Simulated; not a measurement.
# BeH2, r2SCAN: a self-consistent calculation at fixed positions

Program: an electronic-structure code (development build), plane waves with its own PAW datasets. The cell is a known structure type with other elements put in, at an estimated volume. It was generated, and needn't be a real material.

## Input

Lengths are in Å, energies in eV and positions fractional. Keys for the starting density, mixing and convergence are left out.

```yaml
crystal:
  lattice:
    - [0.0, 2.117114, 2.117114]
    - [2.117114, 0.0, 2.117114]
    - [2.117114, 2.117114, 0.0]
  atoms:
    - { symbol: Be, position: [0.0, 0.0, 0.0] }
    - { symbol: H, position: [0.25, 0.25, 0.25] }
    - { symbol: H, position: [0.75, 0.75, 0.75] }
kpoints:
  mp_grid: { grid: [7, 7, 7], shift: [0.0, 0.0, 0.0] }
magnetization:
  spin_polarized: false
scf:
  occupations: { method: cold, width: 0.271 }
  lower_state_search: "off"
hamiltonian:
  pseudopotentials: { kind: paw }
  xc: r2scan
basis:
  ecutwfc: 500
```

## Result

- Free energy: -123.6671 eV per cell, -41.2224 eV per atom (its zero depends on the PAW datasets)
- Energy extrapolated to zero smearing: -123.6668 eV per cell
- Valence electrons: 4
- k-points at the start of the run: 20
- Spin: not polarised

Electrons near each atom are the smooth valence density's integral over a sphere (radii in Å: Be 1.31, H 0.66). The spheres may overlap, only waves up to 11 Å⁻¹ are summed, and the values aren't ionic charges.

| Atom | Electrons |
|---|---|
| Be 1 | 1.64 |
| H 2 | 0.69 |
| H 3 | 0.69 |

Long-wave Fourier components of the smooth valence density, as its integral over the cell times exp(-iG·r), in electrons:

| h k l | d, Å | Re | Im |
|---|---|---|---|
| 0 0 1 | 2.445 | 0.15 | 0.00 |
| 0 1 0 | 2.445 | 0.15 | 0.00 |
| 1 0 0 | 2.445 | 0.15 | 0.00 |
| 1 1 1 | 2.445 | 0.15 | 0.00 |
| 0 1 1 | 2.117 | -1.03 | 0.00 |
| 1 0 1 | 2.117 | -1.03 | 0.00 |
| 1 1 0 | 2.117 | -1.03 | 0.00 |
| 0 1 -1 | 1.497 | 0.48 | 0.00 |
| 1 0 -1 | 1.497 | 0.48 | 0.00 |
| 1 1 2 | 1.497 | 0.48 | 0.00 |
| 1 2 1 | 1.497 | 0.48 | 0.00 |
| 1 -1 0 | 1.497 | 0.48 | 0.00 |
| 2 1 1 | 1.497 | 0.48 | 0.00 |
| 0 1 2 | 1.277 | -0.04 | 0.00 |

This state isn't known to be the ground state.
